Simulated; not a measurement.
# H2Ag4Cl6, r2SCAN: a self-consistent calculation at fixed positions

Program: an electronic-structure code (development build), plane waves with its own PAW datasets. The cell is a known structure type with other elements put in, then strained and with its atoms displaced. It was generated, and needn't be a real material.

## Input

Lengths are in Å, energies in eV and positions fractional. Keys for the starting density, mixing and convergence are left out.

```yaml
crystal:
  lattice:
    - [4.447472, 6.097905, 0.17999]
    - [4.330367, -6.004333, 0.125818]
    - [-0.180122, -0.025496, -5.379498]
  atoms:
    - { symbol: H, position: [0.674739, 0.313535, 0.754496] }
    - { symbol: H, position: [0.322738, 0.692801, 0.234103] }
    - { symbol: Ag, position: [0.819171, 0.811446, 0.004907] }
    - { symbol: Ag, position: [0.166897, 0.175049, 0.507836] }
    - { symbol: Ag, position: [0.15904, 0.161022, 0.006891] }
    - { symbol: Ag, position: [0.825319, 0.83547, 0.498316] }
    - { symbol: Cl, position: [0.109505, 0.884276, 0.751128] }
    - { symbol: Cl, position: [0.879741, 0.121102, 0.245914] }
    - { symbol: Cl, position: [0.609806, 0.830686, 0.742308] }
    - { symbol: Cl, position: [0.411138, 0.172696, 0.246755] }
    - { symbol: Cl, position: [0.83804, 0.612226, 0.242277] }
    - { symbol: Cl, position: [0.173754, 0.408496, 0.764192] }
kpoints:
  mp_grid: { grid: [3, 3, 4], shift: [0.0, 0.0, 0.5] }
magnetization:
  spin_polarized: false
scf:
  occupations: { method: fermi_dirac }
  lower_state_search: "off"
hamiltonian:
  pseudopotentials: { kind: paw }
  xc: r2scan
basis:
  ecutwfc: 500
```

## Result

- Free energy: -36941.2850 eV per cell, -3078.4404 eV per atom (its zero depends on the PAW datasets)
- Energy extrapolated to zero smearing: -36941.0901 eV per cell
- Valence electrons: 120
- k-points at the start of the run: 18
- Spin: not polarised

Electrons near each atom are the smooth valence density's integral over a sphere (radii in Å: H 0.66, Ag 1.40, Cl 1.28). The spheres may overlap, only waves up to 11 Å⁻¹ are summed, and the values aren't ionic charges.

| Atom | Electrons |
|---|---|
| H 1 | 0.40 |
| H 2 | 0.40 |
| Ag 3 | 18.83 |
| Ag 4 | 18.44 |
| Ag 5 | 18.50 |
| Ag 6 | 18.68 |
| Cl 7 | 6.36 |
| Cl 8 | 6.32 |
| Cl 9 | 6.57 |
| Cl 10 | 6.31 |
| Cl 11 | 6.68 |
| Cl 12 | 6.41 |

Long-wave Fourier components of the smooth valence density, as its integral over the cell times exp(-iG·r), in electrons:

| h k l | d, Å | Re | Im |
|---|---|---|---|
| 1 0 0 | 7.164 | 37.9 | 2.26 |
| 0 1 0 | 7.030 | 36.9 | 1.20 |
| 1 -1 0 | 6.050 | 70.5 | 1.32 |
| 0 0 1 | 5.370 | 0.90 | -0.60 |
| 1 0 -1 | 4.427 | -8.33 | 0.21 |
| 1 1 0 | 4.381 | -40.4 | -0.73 |
| 0 1 -1 | 4.374 | 6.19 | 1.78 |
| 1 0 1 | 4.177 | 9.22 | 0.28 |
| 0 1 1 | 4.168 | -8.80 | 0.78 |
| 1 -1 -1 | 4.032 | 8.52 | -2.48 |
| 1 -1 1 | 4.000 | -8.45 | -2.03 |
| 2 -1 0 | 3.692 | 26.3 | 2.11 |
| 1 -2 0 | 3.636 | 24.0 | -1.21 |
| 2 0 0 | 3.582 | -31.5 | -2.80 |

This state isn't known to be the ground state.
